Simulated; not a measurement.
# Rh6B2Lu2, BLYP: a self-consistent calculation at fixed positions

Program: an electronic-structure code (development build), plane waves with its own PAW datasets. The cell is strained, with displaced atoms. It was generated, and needn't be a real material.

## Input

Lengths are in Å, energies in eV and positions fractional. Keys for the starting density, mixing and convergence are left out.

```yaml
crystal:
  lattice:
    - [4.043432, -0.019625, -4.064346]
    - [-0.012951, 3.994384, 0.006675]
    - [4.044581, -0.006276, 4.065495]
  atoms:
    - { symbol: Rh, position: [0.255117, 0.512841, 0.752536] }
    - { symbol: Rh, position: [0.76001, 0.518924, 0.260498] }
    - { symbol: Rh, position: [0.986333, 0.989218, 0.511365] }
    - { symbol: Rh, position: [0.510593, 0.002846, 0.980496] }
    - { symbol: Rh, position: [0.260609, 0.527205, 0.243696] }
    - { symbol: Rh, position: [0.74983, 0.499433, 0.762614] }
    - { symbol: B, position: [0.989911, 0.526082, 0.503558] }
    - { symbol: B, position: [0.518212, 0.508009, 0.997782] }
    - { symbol: Lu, position: [0.006273, 0.010517, 0.996615] }
    - { symbol: Lu, position: [0.512488, 0.984603, 0.502311] }
kpoints:
  mp_grid: { grid: [3, 5, 3], shift: [0.0, 0.5, 0.0] }
magnetization:
  spin_polarized: false
scf:
  occupations: { method: fermi_dirac }
  lower_state_search: "off"
hamiltonian:
  pseudopotentials: { kind: paw }
  xc: blyp
basis:
  ecutwfc: 420
```

## Result

- Free energy: -68332.3704 eV per cell, -6833.2370 eV per atom (its zero depends on the PAW datasets)
- Energy extrapolated to zero smearing: -68332.2888 eV per cell
- Valence electrons: 158
- k-points at the start of the run: 23
- Spin: not polarised

Electrons near each atom are the smooth valence density's integral over a sphere (radii in Å: Rh 1.40, B 1.15, Lu 1.40). The spheres may overlap, only waves up to 11 Å⁻¹ are summed, and the values aren't ionic charges.

| Atom | Electrons |
|---|---|
| Rh 1 | 16.69 |
| Rh 2 | 16.83 |
| Rh 3 | 16.85 |
| Rh 4 | 16.82 |
| Rh 5 | 16.62 |
| Rh 6 | 16.90 |
| B 7 | 3.97 |
| B 8 | 3.98 |
| Lu 9 | 23.18 |
| Lu 10 | 23.21 |

Long-wave Fourier components of the smooth valence density, as its integral over the cell times exp(-iG·r), in electrons:

| h k l | d, Å | Re | Im |
|---|---|---|---|
| 0 0 1 | 5.735 | 0.95 | 3.75 |
| 1 0 0 | 5.733 | -0.51 | 3.55 |
| 1 0 -1 | 4.065 | 10.0 | -2.16 |
| 1 0 1 | 4.044 | 9.66 | -3.97 |
| 0 1 0 | 3.994 | 10.0 | 6.46 |
| 1 -1 0 | 3.288 | -0.83 | 3.90 |
| 0 1 -1 | 3.281 | -3.22 | -6.78 |
| 0 1 1 | 3.274 | 1.60 | -1.49 |
| 1 1 0 | 3.267 | 1.78 | 0.23 |
| 0 0 2 | 2.867 | 15.2 | 3.77 |
| 2 0 0 | 2.866 | 15.0 | -0.36 |
| 1 -1 -1 | 2.854 | 15.3 | -1.06 |
| 1 -1 1 | 2.851 | 14.9 | -1.93 |
| 1 1 -1 | 2.844 | 16.0 | -2.33 |

This state isn't known to be the ground state.
